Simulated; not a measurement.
# Ge8Li8, r2SCAN: a self-consistent calculation at fixed positions

Program: an electronic-structure code (development build), plane waves with its own PAW datasets. The cell is a known structure type with other elements put in, then strained and with its atoms displaced. It was generated, and needn't be a real material.

## Input

Lengths are in Å, energies in eV and positions fractional. Keys for the starting density, mixing and convergence are left out.

```yaml
crystal:
  lattice:
    - [-0.033295, -0.130564, 5.907671]
    - [4.874997, -4.744114, 3.033041]
    - [4.947276, 4.783099, -3.087265]
  atoms:
    - { symbol: Ge, position: [0.532648, 0.16121, 0.065461] }
    - { symbol: Ge, position: [0.217065, 0.422952, 0.172085] }
    - { symbol: Ge, position: [0.137767, 0.33712, 0.434166] }
    - { symbol: Ge, position: [0.976889, 0.06622, 0.350273] }
    - { symbol: Ge, position: [0.446286, 0.856406, 0.931806] }
    - { symbol: Ge, position: [0.80153, 0.573193, 0.849178] }
    - { symbol: Ge, position: [0.865166, 0.656469, 0.569905] }
    - { symbol: Ge, position: [0.025484, 0.946757, 0.670372] }
    - { symbol: Li, position: [0.940485, 0.201855, 0.9676] }
    - { symbol: Li, position: [0.632138, 0.529478, 0.198828] }
    - { symbol: Li, position: [0.648684, 0.313478, 0.511927] }
    - { symbol: Li, position: [0.487122, 0.9653, 0.304691] }
    - { symbol: Li, position: [0.055168, 0.807446, 0.040441] }
    - { symbol: Li, position: [0.366717, 0.464256, 0.790942] }
    - { symbol: Li, position: [0.324414, 0.698003, 0.481199] }
    - { symbol: Li, position: [0.529321, 0.036384, 0.699728] }
kpoints:
  mp_grid: { grid: [4, 3, 3], shift: [0.0, 0.0, 0.0] }
magnetization:
  spin_polarized: false
scf:
  occupations: { method: fermi_dirac }
  lower_state_search: "off"
hamiltonian:
  pseudopotentials: { kind: paw }
  xc: r2scan
basis:
  ecutwfc: 500
```

## Result

- Free energy: -36068.3596 eV per cell, -2254.2725 eV per atom (its zero depends on the PAW datasets)
- Energy extrapolated to zero smearing: -36068.3445 eV per cell
- Valence electrons: 136
- k-points at the start of the run: 19
- Spin: not polarised

Electrons near each atom are the smooth valence density's integral over a sphere (radii in Å: Ge 1.40, Li 1.40). The spheres may overlap, only waves up to 11 Å⁻¹ are summed, and the values aren't ionic charges.

| Atom | Electrons |
|---|---|
| Ge 1 | 13.15 |
| Ge 2 | 13.15 |
| Ge 3 | 13.12 |
| Ge 4 | 13.09 |
| Ge 5 | 13.18 |
| Ge 6 | 13.07 |
| Ge 7 | 13.04 |
| Ge 8 | 13.12 |
| Li 9 | 2.66 |
| Li 10 | 2.67 |
| Li 11 | 2.73 |
| Li 12 | 2.69 |
| Li 13 | 2.62 |
| Li 14 | 2.69 |
| Li 15 | 2.65 |
| Li 16 | 2.68 |

Long-wave Fourier components of the smooth valence density, as the integral over the cell of the density times exp(-iG·r), in electrons:

| h k l | d, Å | Re | Im |
|---|---|---|---|
| 0 0 1 | 6.813 | -0.47 | 0.33 |
| 0 1 0 | 6.761 | 1.77 | -2.46 |
| 1 1 -1 | 5.101 | -20.1 | -0.38 |
| 1 0 -1 | 5.084 | -18.0 | -1.71 |
| 1 1 0 | 5.035 | -18.9 | -0.24 |
| 0 1 1 | 4.911 | -28.0 | 2.79 |
| 1 0 0 | 4.900 | 16.6 | -2.12 |
| 0 1 -1 | 4.695 | 30.5 | -0.96 |
| 1 0 -2 | 3.562 | -6.16 | -0.42 |
| 1 1 -2 | 3.525 | -49.6 | -2.27 |
| 1 2 0 | 3.514 | 50.7 | -2.29 |
| 1 2 -1 | 3.494 | 2.37 | -0.53 |
| 1 -1 -1 | 3.477 | -50.0 | -2.52 |
| 1 1 1 | 3.460 | 6.46 | 0.47 |

This state isn't known to be the ground state.
